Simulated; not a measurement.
# Ni5Eu, a composed functional: a self-consistent calculation at fixed positions

Program: an electronic-structure code (development build), plane waves with its own PAW datasets. The cell matches entry 1525166 of the Crystallography Open Database, at 1.034 times its volume per atom.

## Input

Lengths are in Å, energies in eV and positions fractional. Keys for the starting density, mixing and convergence are left out.

```yaml
crystal:
  lattice:
    - [2.487369, 4.308245, 0.0]
    - [-2.487369, 4.308245, 0.0]
    - [0.0, 0.0, 3.974736]
  atoms:
    - { symbol: Ni, position: [0.3333, 0.3334, 0.0], spin: 2.0 }
    - { symbol: Ni, position: [0.6666, 0.6667, 0.0], spin: -2.0 }
    - { symbol: Eu, position: [0.0, 0.0, 0.0], spin: 7.0 }
    - { symbol: Ni, position: [0.5, 0.5, 0.5], spin: -2.0 }
    - { symbol: Ni, position: [0.5, 0.0, 0.5], spin: 2.0 }
    - { symbol: Ni, position: [0.0, 0.5, 0.5], spin: -2.0 }
kpoints:
  mp_grid: { grid: [4, 4, 5], shift: [0, 0, 0] }
magnetization:
  spin_polarized: true
scf:
  occupations: { method: gaussian, width: 0.0158 }
hamiltonian:
  pseudopotentials: { kind: paw }
  xc: { preset: r2scan0, exx: 0.196 }
basis:
  ecutwfc: 500
```

## Result

- Free energy: -37993.4412 eV per cell, -6332.2402 eV per atom (its zero depends on the PAW datasets)
- Energy extrapolated to zero smearing: -37993.4411 eV per cell
- Valence electrons: 107
- k-points at the start of the run: 30
- Spin: collinear
- Total spin moment of the cell: about 5.3 μB

Electrons near each atom are the smooth valence density's integral over a sphere (radii in Å: Ni 1.38, Eu 1.40). The spheres may overlap, only waves up to 11 Å⁻¹ are summed, and the values aren't ionic charges. The spin moments are the program's own, from other spheres that don't overlap.

| Atom | Electrons | Spin moment, μB |
|---|---|---|
| Ni 1 | 17.77 | 0.98 |
| Ni 2 | 17.76 | -0.99 |
| Eu 3 | 15.00 | 6.87 |
| Ni 4 | 17.88 | -0.76 |
| Ni 5 | 17.88 | -0.75 |
| Ni 6 | 17.88 | -0.76 |

Long-wave Fourier components of the smooth valence density, as its integral over the cell times exp(-iG·r), in electrons:

| h k l | d, Å | Re | Im |
|---|---|---|---|
| 1 0 0 | 4.308 | -18.6 | 0.00 |
| 0 1 0 | 4.308 | -18.6 | 0.00 |
| 1 1 0 | 4.308 | -18.6 | -0.01 |
| 0 0 1 | 3.975 | -3.38 | 0.00 |
| 1 0 1 | 2.921 | 9.59 | -0.02 |
| 1 0 -1 | 2.921 | 9.60 | -0.04 |
| 0 1 1 | 2.921 | 9.61 | -0.04 |
| 0 1 -1 | 2.921 | 9.61 | -0.04 |
| 1 1 1 | 2.921 | 9.59 | 0.01 |
| 1 1 -1 | 2.921 | 9.61 | 0.03 |
| 1 -1 0 | 2.487 | 20.3 | 0.02 |
| 2 1 0 | 2.487 | 20.4 | 0.01 |
| 1 2 0 | 2.487 | 20.3 | -0.01 |
| 2 0 0 | 2.154 | 28.9 | -0.13 |

This state isn't known to be the ground state.
